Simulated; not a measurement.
# GdS2Rb, a composed functional: a self-consistent calculation at fixed positions

Program: an electronic-structure code (development build), plane waves with its own PAW datasets. The cell is strained, with displaced atoms. It was generated, and needn't be a real material.

## Input

Lengths are in Å, energies in eV and positions fractional. Keys for the starting density, mixing and convergence are left out.

```yaml
crystal:
  lattice:
    - [2.055168, 3.554579, -0.03633]
    - [-2.039062, 3.545281, -0.000853]
    - [-2.110321, 1.138787, 7.762805]
  atoms:
    - { symbol: Gd, position: [0.50748, 0.990547, 0.49828], spin: 7.0 }
    - { symbol: S, position: [0.243854, 0.519722, 0.706638] }
    - { symbol: S, position: [0.784922, 0.475463, 0.30108] }
    - { symbol: Rb, position: [0.021131, 0.974063, 0.99992] }
kpoints:
  mp_grid: { grid: [3, 3, 1], shift: [0, 0, 0] }
magnetization:
  spin_polarized: true
scf:
  occupations: { method: fermi_dirac, width: 0.0324 }
hamiltonian:
  pseudopotentials: { kind: paw }
  xc:
    exchange: pbe
    correlation: pbe
    exx: { coeff: 0.351, omega: 0.276 }
basis:
  ecutwfc: 420
```

## Result

The hybrid ran on the mesh above. Its free energy and density were then corrected to a 5×5×3 mesh, by adding the change that a PBE run showed between the two meshes.

- Free energy: -14420.4522 eV per cell, -3605.1131 eV per atom (its zero depends on the PAW datasets)
- Valence electrons: 39
- k-points at the start of the run: 5
- Spin: collinear
- Total spin moment of the cell: about 7.0 μB

Electrons near each atom are the smooth valence density's integral over a sphere (radii in Å: Gd 1.40, S 1.32, Rb 1.40). The spheres may overlap, only waves up to 11 Å⁻¹ are summed, and the values aren't ionic charges. The spin moments are the program's own, from other spheres that don't overlap.

| Atom | Electrons | Spin moment, μB |
|---|---|---|
| Gd 1 | 15.52 | 7.00 |
| S 2 | 5.38 | -0.04 |
| S 3 | 5.41 | -0.04 |
| Rb 4 | 7.49 | 0.00 |

Long-wave Fourier components of the smooth valence density, as its integral over the cell times exp(-iG·r), in electrons:

| h k l | d, Å | Re | Im |
|---|---|---|---|
| 0 0 1 | 7.750 | -11.6 | -0.07 |
| 0 0 2 | 3.875 | 11.4 | 0.58 |
| 1 1 0 | 3.514 | -6.55 | 0.00 |
| 0 1 1 | 3.504 | -5.55 | -0.01 |
| 1 0 0 | 3.502 | -5.74 | -0.20 |
| 1 0 -1 | 3.417 | 9.70 | -0.87 |
| 1 1 1 | 3.385 | 9.94 | 1.04 |
| 0 1 0 | 3.377 | 9.61 | 1.36 |
| 1 1 -1 | 3.043 | 20.1 | -0.13 |
| 0 1 2 | 3.036 | 19.6 | 1.36 |
| 1 0 1 | 3.005 | 19.4 | -1.50 |
| 1 0 -2 | 2.851 | -3.81 | 0.06 |
| 1 1 2 | 2.808 | -3.35 | -0.55 |
| 0 1 -1 | 2.804 | -3.98 | 0.22 |

This state isn't known to be the ground state.
